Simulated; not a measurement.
# VPt3, PBE with spin-orbit coupling: a self-consistent calculation at fixed positions

Program: an electronic-structure code (development build), plane waves with its own PAW datasets. The cell matches entry 2311011 of the Crystallography Open Database, at 0.975 times its volume per atom.

## Input

Lengths are in Å, energies in eV and positions fractional. Keys for the starting density, mixing and convergence are left out.

```yaml
crystal:
  lattice:
    - [-1.91452033, 1.91452033, 3.87961851]
    - [1.91452033, -1.91452033, 3.87961851]
    - [1.91452033, 1.91452033, -3.87961851]
  atoms:
    - { symbol: V, position: [0.0, 0.0, 0.0], spin: 2, spin_axis: [-0.40468, 0.40468, 0.82004] }
    - { symbol: Pt, position: [0.5, 0.5, 0.0] }
    - { symbol: Pt, position: [0.75, 0.25, 0.5] }
    - { symbol: Pt, position: [0.25, 0.75, 0.5] }
kpoints:
  mp_grid: { grid: [5, 5, 7], shift: [0.5, 0.5, 0.5] }
magnetization:
  noncollinear: true
  spin_orbit: true
scf:
  occupations: { method: gaussian, width: 0.0406 }
hamiltonian:
  pseudopotentials: { kind: paw_fr }
  xc: pbe
basis:
  ecutwfc: 420
```

## Result

- Free energy: -40587.1039 eV per cell, -10146.7760 eV per atom (its zero depends on the PAW datasets)
- Energy extrapolated to zero smearing: -40587.1021 eV per cell
- Valence electrons: 67
- k-points at the start of the run: 88
- Spin: spinor wavefunctions
- Total spin moment of the cell: about (-0.4, 0.4, 0.0) μB

Electrons near each atom are the smooth valence density's integral over a sphere (radii in Å: V 1.40, Pt 1.40). The spheres may overlap, only waves up to 11 Å⁻¹ are summed, and the values aren't ionic charges. The spin moments are the program's own, under a smooth weight round each atom that overlaps its neighbours', so an atom can show some of a neighbour's spin and they needn't add up to the total.

| Atom | Electrons | Spin moment (x, y, z), μB |
|---|---|---|
| V 1 | 12.36 | -0.35, 0.37, 0.03 |
| Pt 2 | 17.26 | 0.01, -0.01, 0.00 |
| Pt 3 | 17.25 | 0.01, -0.01, 0.00 |
| Pt 4 | 17.25 | 0.01, -0.01, 0.00 |

Long-wave Fourier components of the smooth valence density, as its integral over the cell times exp(-iG·r), in electrons:

| h k l | d, Å | Re | Im |
|---|---|---|---|
| 1 1 -1 | 3.880 | -3.38 | 0.00 |
| 0 1 0 | 3.434 | -3.02 | 0.00 |
| 0 1 -1 | 3.434 | -3.02 | 0.00 |
| 1 0 0 | 3.434 | -3.02 | 0.00 |
| 1 0 -1 | 3.434 | -3.02 | 0.00 |
| 0 0 1 | 2.708 | -2.10 | 0.00 |
| 1 -1 0 | 2.708 | -2.10 | 0.00 |
| 2 0 -1 | 2.220 | 28.9 | 0.00 |
| 0 2 -1 | 2.220 | 28.9 | 0.00 |
| 1 1 0 | 2.220 | 28.9 | 0.00 |
| 1 1 -2 | 2.220 | 28.9 | 0.00 |
| 1 2 -2 | 2.143 | -1.05 | 0.00 |
| 1 2 -1 | 2.143 | -1.05 | 0.00 |
| 2 1 -2 | 2.143 | -1.05 | 0.00 |

This state isn't known to be the ground state.
